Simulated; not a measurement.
# Na8Os2O6, a composed functional: a self-consistent calculation at fixed positions

Program: an electronic-structure code (development build), plane waves with its own PAW datasets. The cell is a known structure type with other elements put in, at an estimated volume, with no exact symmetry. It was generated, and needn't be a real material.

## Input

Lengths are in Å, energies in eV and positions fractional. Keys for the starting density, mixing and convergence are left out.

```yaml
crystal:
  lattice:
    - [8.314111, 0.0, 0.0]
    - [-2.300418, 5.918577, 0.0]
    - [0.001021, -2.915605, 5.104245]
  atoms:
    - { symbol: Na, position: [0.2906, 0.8254, 0.7351] }
    - { symbol: Na, position: [0.1015, 0.6579, 0.193] }
    - { symbol: Na, position: [0.1977, 0.2681, 0.6278] }
    - { symbol: Os, position: [0.0, 0.0, 0.0] }
    - { symbol: O, position: [0.8589, 0.6693, 0.9859] }
    - { symbol: O, position: [0.5462, 0.9114, 0.5592] }
    - { symbol: O, position: [0.0815, 0.32, 0.3039] }
    - { symbol: Na, position: [0.7904, 0.8233, 0.3956] }
    - { symbol: Na, position: [0.5999, 0.6585, 0.7692] }
    - { symbol: Na, position: [0.3782, 0.4597, 0.225] }
    - { symbol: Na, position: [0.6982, 0.2677, 0.948] }
    - { symbol: O, position: [0.3614, 0.6688, 0.9918] }
    - { symbol: O, position: [0.0474, 0.9088, 0.6593] }
    - { symbol: O, position: [0.5827, 0.3219, 0.3261] }
    - { symbol: Na, position: [0.8808, 0.4569, 0.5403] }
    - { symbol: Os, position: [0.4998, 0.0001, 0.3017] }
kpoints:
  mp_grid: { grid: [3, 4, 4], shift: [0.0, 0.0, 0.0] }
magnetization:
  spin_polarized: false
scf:
  occupations: { method: fermi_dirac, width: 0.101 }
  lower_state_search: "off"
hamiltonian:
  pseudopotentials: { kind: paw }
  xc: { exchange: slater, correlation: pbe }
basis:
  ecutwfc: 420
```

## Result

- Free energy: -36981.9524 eV per cell, -2311.3720 eV per atom (its zero depends on the PAW datasets)
- Energy extrapolated to zero smearing: -36981.7797 eV per cell
- Valence electrons: 140
- k-points at the start of the run: 26
- Spin: not polarised

Electrons near each atom are the smooth valence density's integral over a sphere (radii in Å: Na 1.40, Os 1.40, O 0.95). The spheres may overlap, only waves up to 11 Å⁻¹ are summed, and the values aren't ionic charges.

| Atom | Electrons |
|---|---|
| Na 1 | 8.42 |
| Na 2 | 8.38 |
| Na 3 | 8.42 |
| Os 4 | 15.31 |
| O 5 | 5.58 |
| O 6 | 5.59 |
| O 7 | 5.63 |
| Na 8 | 8.42 |
| Na 9 | 8.39 |
| Na 10 | 8.45 |
| Na 11 | 8.43 |
| O 12 | 5.59 |
| O 13 | 5.61 |
| O 14 | 5.64 |
| Na 15 | 8.45 |
| Os 16 | 15.32 |

Long-wave Fourier components of the smooth valence density, as its integral over the cell times exp(-iG·r), in electrons:

| h k l | d, Å | Re | Im |
|---|---|---|---|
| 1 0 0 | 7.589 | -0.01 | -0.12 |
| 1 -1 0 | 5.401 | -0.15 | 0.22 |
| 0 1 0 | 5.139 | 6.88 | 13.2 |
| 0 0 1 | 5.104 | -0.23 | -9.08 |
| 0 1 -1 | 5.101 | 8.96 | 2.69 |
| 1 0 -1 | 4.699 | 8.80 | -7.89 |
| 1 -1 1 | 4.699 | 10.4 | 5.99 |
| 2 -1 0 | 3.910 | 33.5 | -9.99 |
| 1 0 1 | 3.887 | 7.35 | 4.94 |
| 1 1 -1 | 3.884 | 6.95 | -5.34 |
| 2 0 0 | 3.794 | 14.3 | -5.43 |
| 1 1 0 | 3.623 | 0.00 | -0.20 |
| 2 -1 1 | 3.392 | 20.8 | -6.27 |
| 2 0 -1 | 3.392 | -1.88 | 20.8 |

This state isn't known to be the ground state.
